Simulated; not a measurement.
# BPrPd3, PBE: a self-consistent calculation at fixed positions

Program: an electronic-structure code (development build), plane waves with its own PAW datasets. The cell matches entry 1511296 of the Crystallography Open Database, at 0.988 times its volume per atom.

## Input

Lengths are in Å, energies in eV and positions fractional. Keys for the starting density, mixing and convergence are left out.

```yaml
crystal:
  lattice:
    - [4.177115, 0.0, 0.0]
    - [0.0, 4.177115, 0.0]
    - [0.0, 0.0, 4.177115]
  atoms:
    - { symbol: B, position: [0.5, 0.5, 0.5] }
    - { symbol: Pr, position: [0.0, 0.0, 0.0] }
    - { symbol: Pd, position: [0.0, 0.5, 0.5] }
    - { symbol: Pd, position: [0.5, 0.0, 0.5] }
    - { symbol: Pd, position: [0.5, 0.5, 0.0] }
kpoints:
  mp_grid: { grid: [4, 4, 4], shift: [0.0, 0.0, 0.0] }
magnetization:
  spin_polarized: false
scf:
  occupations: { method: fermi_dirac }
  lower_state_search: "off"
hamiltonian:
  pseudopotentials: { kind: paw }
  xc: pbe
basis:
  ecutwfc: 420
```

## Result

- Free energy: -28010.4441 eV per cell, -5602.0888 eV per atom (its zero depends on the PAW datasets)
- Energy extrapolated to zero smearing: -28010.2067 eV per cell
- Valence electrons: 70
- k-points at the start of the run: 10
- Spin: not polarised

Electrons near each atom are the smooth valence density's integral over a sphere (radii in Å: B 1.15, Pr 1.40, Pd 1.40). The spheres may overlap, only waves up to 11 Å⁻¹ are summed, and the values aren't ionic charges.

| Atom | Electrons |
|---|---|
| B 1 | 3.39 |
| Pr 2 | 10.59 |
| Pd 3 | 17.68 |
| Pd 4 | 17.68 |
| Pd 5 | 17.68 |

Long-wave Fourier components of the smooth valence density, as its integral over the cell times exp(-iG·r), in electrons:

| h k l | d, Å | Re | Im |
|---|---|---|---|
| 0 0 1 | 4.177 | -8.10 | 0.00 |
| 0 1 0 | 4.177 | -8.10 | 0.00 |
| 1 0 0 | 4.177 | -8.10 | 0.00 |
| 0 1 1 | 2.954 | -4.72 | 0.00 |
| 0 1 -1 | 2.954 | -4.72 | 0.00 |
| 1 0 1 | 2.954 | -4.72 | 0.00 |
| 1 0 -1 | 2.954 | -4.72 | 0.00 |
| 1 1 0 | 2.954 | -4.72 | 0.00 |
| 1 -1 0 | 2.954 | -4.72 | 0.00 |
| 1 1 1 | 2.412 | 31.2 | 0.00 |
| 1 1 -1 | 2.412 | 31.2 | 0.00 |
| 1 -1 1 | 2.412 | 31.2 | 0.00 |
| 1 -1 -1 | 2.412 | 31.2 | 0.00 |
| 0 0 2 | 2.089 | 26.9 | 0.00 |

This state isn't known to be the ground state.
